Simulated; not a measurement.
# I2Na2O8, r2SCAN: a self-consistent calculation at fixed positions

Program: an electronic-structure code (development build), plane waves with its own PAW datasets. The cell is a slab in vacuum. It was generated, and needn't be a real material.

## Input

Lengths are in Å, energies in eV and positions fractional. Keys for the starting density, mixing and convergence are left out.

```yaml
crystal:
  lattice:
    - [5.301872, 0.0, 0.0]
    - [-2.687096, 6.4785, 0.0]
    - [0.0, 0.0, 16.443955]
  atoms:
    - { symbol: I, position: [0.992434, 0.043594, 0.03548] }
    - { symbol: I, position: [0.929525, 0.830887, 0.261565] }
    - { symbol: Na, position: [0.621529, 0.205173, 0.182922] }
    - { symbol: Na, position: [0.332214, 0.613997, 0.109278] }
    - { symbol: O, position: [0.211716, 0.946088, 0.106218] }
    - { symbol: O, position: [0.548173, 0.404021, 0.042247] }
    - { symbol: O, position: [0.697132, 0.843871, 0.006693] }
    - { symbol: O, position: [0.930716, 0.569419, 0.217117] }
    - { symbol: O, position: [0.721009, 0.879916, 0.177877] }
    - { symbol: O, position: [0.403217, 0.467678, 0.235496] }
    - { symbol: O, position: [0.226547, 0.000451, 0.269068] }
    - { symbol: O, position: [0.950627, 0.25892, 0.083407] }
kpoints:
  mp_grid: { grid: [4, 3, 1], shift: [0.0, 0.0, 0.0] }
magnetization:
  spin_polarized: false
scf:
  occupations: { method: fermi_dirac }
  lower_state_search: "off"
hamiltonian:
  pseudopotentials: { kind: paw }
  xc: r2scan
basis:
  ecutwfc: 500
```

## Result

- Free energy: -22558.5667 eV per cell, -1879.8806 eV per atom (its zero depends on the PAW datasets)
- Energy extrapolated to zero smearing: -22558.2880 eV per cell
- Valence electrons: 100
- k-points at the start of the run: 7
- Spin: not polarised

Electrons near each atom are the smooth valence density's integral over a sphere (radii in Å: I 1.40, Na 1.40, O 0.95). The spheres may overlap, only waves up to 11 Å⁻¹ are summed, and the values aren't ionic charges.

| Atom | Electrons |
|---|---|
| I 1 | 16.07 |
| I 2 | 16.47 |
| Na 3 | 8.25 |
| Na 4 | 8.24 |
| O 5 | 5.57 |
| O 6 | 5.20 |
| O 7 | 5.76 |
| O 8 | 5.49 |
| O 9 | 5.66 |
| O 10 | 5.21 |
| O 11 | 6.03 |
| O 12 | 5.71 |

Long-wave Fourier components of the smooth valence density, as its integral over the cell times exp(-iG·r), in electrons:

| h k l | d, Å | Re | Im |
|---|---|---|---|
| 0 0 1 | 16.444 | 50.7 | -65.4 |
| 0 0 2 | 8.222 | -10.5 | -39.8 |
| 0 1 0 | 6.479 | 19.7 | 9.13 |
| 0 1 1 | 6.028 | 21.4 | -12.3 |
| 0 1 -1 | 6.028 | 1.04 | 5.52 |
| 0 0 3 | 5.481 | 1.36 | 1.27 |
| 0 1 2 | 5.089 | 0.55 | -14.8 |
| 0 1 -2 | 5.089 | 9.14 | -10.5 |
| 1 -1 0 | 4.917 | 24.5 | -2.93 |
| 1 0 0 | 4.897 | 15.3 | 7.18 |
| 1 -1 1 | 4.710 | 2.38 | 0.14 |
| 1 -1 -1 | 4.710 | 22.8 | 22.0 |
| 1 0 1 | 4.694 | 8.41 | -4.87 |
| 1 0 -1 | 4.694 | 2.30 | 13.6 |

This state isn't known to be the ground state.
